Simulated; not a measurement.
# Pd12, r2SCAN: a self-consistent calculation at fixed positions

Program: an electronic-structure code (development build), plane waves with its own PAW datasets. The cell is a slab in vacuum. It was generated, and needn't be a real material.

## Input

Lengths are in Å, energies in eV and positions fractional. Keys for the starting density, mixing and convergence are left out.

```yaml
crystal:
  lattice:
    - [3.953171, 0.0, 0.0]
    - [0.004856, -5.084898, 0.0]
    - [0.0, 0.0, 24.47672006]
  atoms:
    - { symbol: Pd, position: [0.993543, 0.393173, 0.34726875] }
    - { symbol: Pd, position: [0.041381, 0.890029, 0.51619832] }
    - { symbol: Pd, position: [0.938394, 0.923248, 0.39314782] }
    - { symbol: Pd, position: [0.995451, 0.411604, 0.57860173] }
    - { symbol: Pd, position: [0.977196, 0.460823, 0.45107464] }
    - { symbol: Pd, position: [0.995832, 0.900117, 0.65273125] }
    - { symbol: Pd, position: [0.56377, 0.652156, 0.36971706] }
    - { symbol: Pd, position: [0.418876, 0.162063, 0.54855597] }
    - { symbol: Pd, position: [0.441562, 0.153943, 0.3733769] }
    - { symbol: Pd, position: [0.474369, 0.666338, 0.54574018] }
    - { symbol: Pd, position: [0.443716, 0.944013, 0.4612062] }
    - { symbol: Pd, position: [0.487668, 0.427356, 0.64143107] }
kpoints:
  mp_grid: { grid: [5, 4, 1], shift: [0.0, 0.0, 0.0] }
magnetization:
  spin_polarized: false
scf:
  occupations: { method: fermi_dirac }
  lower_state_search: "off"
hamiltonian:
  pseudopotentials: { kind: paw }
  xc: r2scan
efield:
  axis: 3
  dipole_correction: true
  amplitude: 0.242
basis:
  ecutwfc: 500
```

## Result

- Free energy: -83812.0308 eV per cell, -6984.3359 eV per atom (its zero depends on the PAW datasets)
- Energy extrapolated to zero smearing: -83811.8102 eV per cell
- Valence electrons: 216
- k-points at the start of the run: 11
- Spin: not polarised

Electrons near each atom are the smooth valence density's integral over a sphere (radii in Å: Pd 1.40). The spheres may overlap, only waves up to 11 Å⁻¹ are summed, and the values aren't ionic charges.

| Atom | Electrons |
|---|---|
| Pd 1 | 17.83 |
| Pd 2 | 18.37 |
| Pd 3 | 18.13 |
| Pd 4 | 17.76 |
| Pd 5 | 17.18 |
| Pd 6 | 16.90 |
| Pd 7 | 18.05 |
| Pd 8 | 18.03 |
| Pd 9 | 18.01 |
| Pd 10 | 17.93 |
| Pd 11 | 18.10 |
| Pd 12 | 17.24 |

Long-wave Fourier components of the smooth valence density, as its integral over the cell times exp(-iG·r), in electrons:

| h k l | d, Å | Re | Im |
|---|---|---|---|
| 0 0 1 | 24.477 | -173 | -12.1 |
| 0 0 2 | 12.238 | 72.4 | 15.5 |
| 0 0 3 | 8.159 | 18.6 | -6.34 |
| 0 0 4 | 6.119 | -50.9 | -11.7 |
| 0 1 0 | 5.085 | -1.27 | 3.19 |
| 0 1 1 | 4.979 | -4.76 | -7.67 |
| 0 1 -1 | 4.979 | -0.28 | -2.55 |
| 0 0 5 | 4.895 | 25.4 | 29.5 |
| 0 1 2 | 4.696 | 9.53 | 18.9 |
| 0 1 -2 | 4.696 | 12.1 | -0.06 |
| 0 1 3 | 4.315 | -7.74 | -30.9 |
| 0 1 -3 | 4.315 | -26.3 | 4.94 |
| 0 0 6 | 4.080 | 16.8 | -37.4 |
| 1 0 0 | 3.953 | 3.24 | -9.44 |

This state isn't known to be the ground state.
